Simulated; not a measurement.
# InCl2O2H2, PBE: a self-consistent calculation at fixed positions

Program: an electronic-structure code (development build), plane waves with its own PAW datasets. The system is an isolated atom, molecule or cluster in a periodic box.

## Input

Lengths are in Å, energies in eV and positions fractional. Keys for the starting density, mixing and convergence are left out.

```yaml
crystal:
  lattice:
    - [12.868418, 0.0, 0.0]
    - [0.0, 12.868418, 0.0]
    - [0.0, 0.0, 12.868418]
  atoms:
    - { symbol: In, position: [0.5, 0.5, 0.5] }
    - { symbol: Cl, position: [0.600456016, 0.600456016, 0.600456016] }
    - { symbol: Cl, position: [0.600456016, 0.399543984, 0.399543984] }
    - { symbol: O, position: [0.40997577, 0.59002423, 0.40997577] }
    - { symbol: H, position: [0.363663, 0.636337, 0.447416531] }
    - { symbol: O, position: [0.40997577, 0.40997577, 0.59002423] }
    - { symbol: H, position: [0.419498687, 0.419498687, 0.664254844] }
kpoints:
  mp_grid: { grid: [1, 1, 1], shift: [0.0, 0.0, 0.0] }
magnetization:
  spin_polarized: false
scf:
  occupations: { method: gaussian, width: 0.1752 }
  lower_state_search: "off"
hamiltonian:
  pseudopotentials: { kind: paw }
  xc: pbe
total_charge: -1
basis:
  ecutwfc: 420
```

## Result

- Free energy: -8928.6913 eV per cell, -1275.5273 eV per atom (its zero depends on the PAW datasets)
- Energy extrapolated to zero smearing: -8928.6913 eV per cell
- Valence electrons: 42
- k-points at the start of the run: 1
- Spin: not polarised

Electrons near each atom are the smooth valence density's integral over a sphere (radii in Å: In 1.40, Cl 1.28, O 0.95, H 0.66). The spheres may overlap, only waves up to 11 Å⁻¹ are summed, and the values aren't ionic charges.

| Atom | Electrons |
|---|---|
| In 1 | 11.97 |
| Cl 2 | 6.30 |
| Cl 3 | 6.29 |
| O 4 | 5.81 |
| H 5 | 1.05 |
| O 6 | 5.82 |
| H 7 | 1.05 |

Long-wave Fourier components of the smooth valence density, as its integral over the cell times exp(-iG·r), in electrons:

| h k l | d, Å | Re | Im |
|---|---|---|---|
| 0 0 1 | 12.868 | -35.4 | 0.42 |
| 0 1 0 | 12.868 | -35.5 | 0.21 |
| 1 0 0 | 12.868 | -35.5 | 0.51 |
| 0 1 1 | 9.099 | 29.6 | -0.73 |
| 0 1 -1 | 9.099 | 30.8 | 0.08 |
| 1 0 1 | 9.099 | 30.3 | -0.47 |
| 1 0 -1 | 9.099 | 30.1 | 0.35 |
| 1 1 0 | 9.099 | 30.5 | -0.16 |
| 1 -1 0 | 9.099 | 30.1 | 0.00 |
| 1 1 1 | 7.430 | -26.2 | -4.52 |
| 1 1 -1 | 7.430 | -26.4 | 4.49 |
| 1 -1 1 | 7.430 | -26.2 | 4.88 |
| 1 -1 -1 | 7.430 | -25.4 | -5.66 |
| 0 0 2 | 6.434 | 20.0 | -0.28 |

This state isn't known to be the ground state.
